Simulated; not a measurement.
# Si4Pd4Pb2, r2SCAN: a self-consistent calculation at fixed positions

Program: an electronic-structure code (development build), plane waves with its own PAW datasets. The cell is a known structure type with other elements put in, then strained and with its atoms displaced. It was generated, and needn't be a real material.

## Input

Lengths are in Å, energies in eV and positions fractional. Keys for the starting density, mixing and convergence are left out.

```yaml
crystal:
  lattice:
    - [7.259435, 0.007193, 0.002873]
    - [0.007193, 7.476966, -0.13145]
    - [0.001383, -0.063267, 3.514231]
  atoms:
    - { symbol: Si, position: [0.403018, 0.875107, 0.986481] }
    - { symbol: Si, position: [0.113903, 0.380698, 0.051196] }
    - { symbol: Si, position: [0.612714, 0.164725, 0.061009] }
    - { symbol: Si, position: [0.866179, 0.639889, 0.010988] }
    - { symbol: Pd, position: [0.176077, 0.671382, 0.538427] }
    - { symbol: Pd, position: [0.34616, 0.164684, 0.521115] }
    - { symbol: Pd, position: [0.8389, 0.324531, 0.475527] }
    - { symbol: Pd, position: [0.665963, 0.822496, 0.497046] }
    - { symbol: Pb, position: [0.02949, 0.996854, 0.011057] }
    - { symbol: Pb, position: [0.508974, 0.500968, 0.993064] }
kpoints:
  mp_grid: { grid: [3, 3, 5], shift: [0.0, 0.5, 0.5] }
magnetization:
  spin_polarized: false
scf:
  occupations: { method: fermi_dirac, width: 0.0424 }
  lower_state_search: "off"
hamiltonian:
  pseudopotentials: { kind: paw }
  xc: r2scan
basis:
  ecutwfc: 500
```

## Result

- Free energy: -54338.9583 eV per cell, -5433.8958 eV per atom (its zero depends on the PAW datasets)
- Energy extrapolated to zero smearing: -54338.9440 eV per cell
- Valence electrons: 116
- k-points at the start of the run: 23
- Spin: not polarised

Electrons near each atom are the smooth valence density's integral over a sphere (radii in Å: Si 1.40, Pd 1.40, Pb 1.40). The spheres may overlap, only waves up to 11 Å⁻¹ are summed, and the values aren't ionic charges.

| Atom | Electrons |
|---|---|
| Si 1 | 3.18 |
| Si 2 | 3.11 |
| Si 3 | 3.25 |
| Si 4 | 3.13 |
| Pd 5 | 17.18 |
| Pd 6 | 17.26 |
| Pd 7 | 17.28 |
| Pd 8 | 17.26 |
| Pb 9 | 12.03 |
| Pb 10 | 12.10 |

Long-wave Fourier components of the smooth valence density, as its integral over the cell times exp(-iG·r), in electrons:

| h k l | d, Å | Re | Im |
|---|---|---|---|
| 0 1 0 | 7.473 | -0.07 | 0.56 |
| 1 0 0 | 7.259 | -2.25 | -1.13 |
| 1 1 0 | 5.212 | 2.75 | -3.12 |
| 1 -1 0 | 5.202 | 1.07 | -2.48 |
| 0 2 0 | 3.737 | -13.1 | -1.13 |
| 2 0 0 | 3.630 | -7.05 | -2.12 |
| 0 0 1 | 3.513 | -28.3 | 1.31 |
| 1 2 0 | 3.325 | -31.6 | -1.31 |
| 1 -2 0 | 3.320 | 32.7 | -5.88 |
| 2 1 0 | 3.268 | 35.7 | -4.14 |
| 2 -1 0 | 3.263 | -33.8 | 2.50 |
| 0 1 -1 | 3.223 | 2.71 | 0.53 |
| 1 0 1 | 3.163 | 6.82 | -2.49 |
| 1 0 -1 | 3.161 | -4.77 | 0.43 |

This state isn't known to be the ground state.
